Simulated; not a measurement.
# Cs4Si2As4, PBE: a self-consistent calculation at fixed positions

Program: an electronic-structure code (development build), plane waves with its own PAW datasets. The cell is a known structure type with other elements put in, at an estimated volume. It was generated, and needn't be a real material.

## Input

Lengths are in Å, energies in eV and positions fractional. Keys for the starting density, mixing and convergence are left out.

```yaml
crystal:
  lattice:
    - [0.0, 0.0, 6.70912]
    - [7.071449, -3.73088, 3.35456]
    - [7.071449, 3.73088, -3.35456]
  atoms:
    - { symbol: Cs, position: [0.34, 0.0129, 0.6929] }
    - { symbol: Cs, position: [0.66, 0.9871, 0.3071] }
    - { symbol: Cs, position: [0.16, 0.6929, 0.0129] }
    - { symbol: Cs, position: [0.84, 0.3071, 0.9871] }
    - { symbol: Si, position: [0.25, 0.5, 0.5] }
    - { symbol: Si, position: [0.75, 0.5, 0.5] }
    - { symbol: As, position: [0.3252, 0.773, 0.4234] }
    - { symbol: As, position: [0.6748, 0.227, 0.5766] }
    - { symbol: As, position: [0.1748, 0.4234, 0.773] }
    - { symbol: As, position: [0.8252, 0.5766, 0.227] }
kpoints:
  mp_grid: { grid: [4, 3, 3], shift: [0.0, 0.5, 0.5] }
magnetization:
  spin_polarized: false
scf:
  occupations: { method: fermi_dirac }
  lower_state_search: "off"
hamiltonian:
  pseudopotentials: { kind: paw }
  xc: pbe
basis:
  ecutwfc: 420
```

## Result

- Free energy: -43383.3400 eV per cell, -4338.3340 eV per atom (its zero depends on the PAW datasets)
- Energy extrapolated to zero smearing: -43383.3372 eV per cell
- Valence electrons: 104
- k-points at the start of the run: 14
- Spin: not polarised

Electrons near each atom are the smooth valence density's integral over a sphere (radii in Å: Cs 1.40, Si 1.40, As 1.40). The spheres may overlap, only waves up to 11 Å⁻¹ are summed, and the values aren't ionic charges.

| Atom | Electrons |
|---|---|
| Cs 1 | 6.71 |
| Cs 2 | 6.71 |
| Cs 3 | 6.71 |
| Cs 4 | 6.71 |
| Si 5 | 3.16 |
| Si 6 | 3.16 |
| As 7 | 14.02 |
| As 8 | 14.02 |
| As 9 | 14.02 |
| As 10 | 14.02 |

Long-wave Fourier components of the smooth valence density, as its integral over the cell times exp(-iG·r), in electrons:

| h k l | d, Å | Re | Im |
|---|---|---|---|
| 0 1 1 | 7.071 | 17.0 | 0.00 |
| 0 0 1 | 6.600 | -17.6 | 0.00 |
| 0 1 0 | 6.600 | -17.6 | 0.00 |
| 1 2 0 | 4.077 | 24.8 | 0.00 |
| 1 0 -2 | 4.077 | -24.8 | 0.00 |
| 1 1 1 | 4.077 | -24.8 | 0.00 |
| 1 -1 -1 | 4.077 | 24.8 | 0.00 |
| 0 2 1 | 3.986 | -6.74 | 0.00 |
| 0 1 2 | 3.986 | -6.74 | 0.00 |
| 0 1 -1 | 3.731 | -30.8 | 0.00 |
| 0 2 2 | 3.536 | -45.3 | 0.00 |
| 2 1 -1 | 3.355 | 55.8 | 0.00 |
| 0 0 2 | 3.300 | -4.34 | 0.00 |
| 0 2 0 | 3.300 | -4.34 | 0.00 |

This state isn't known to be the ground state.
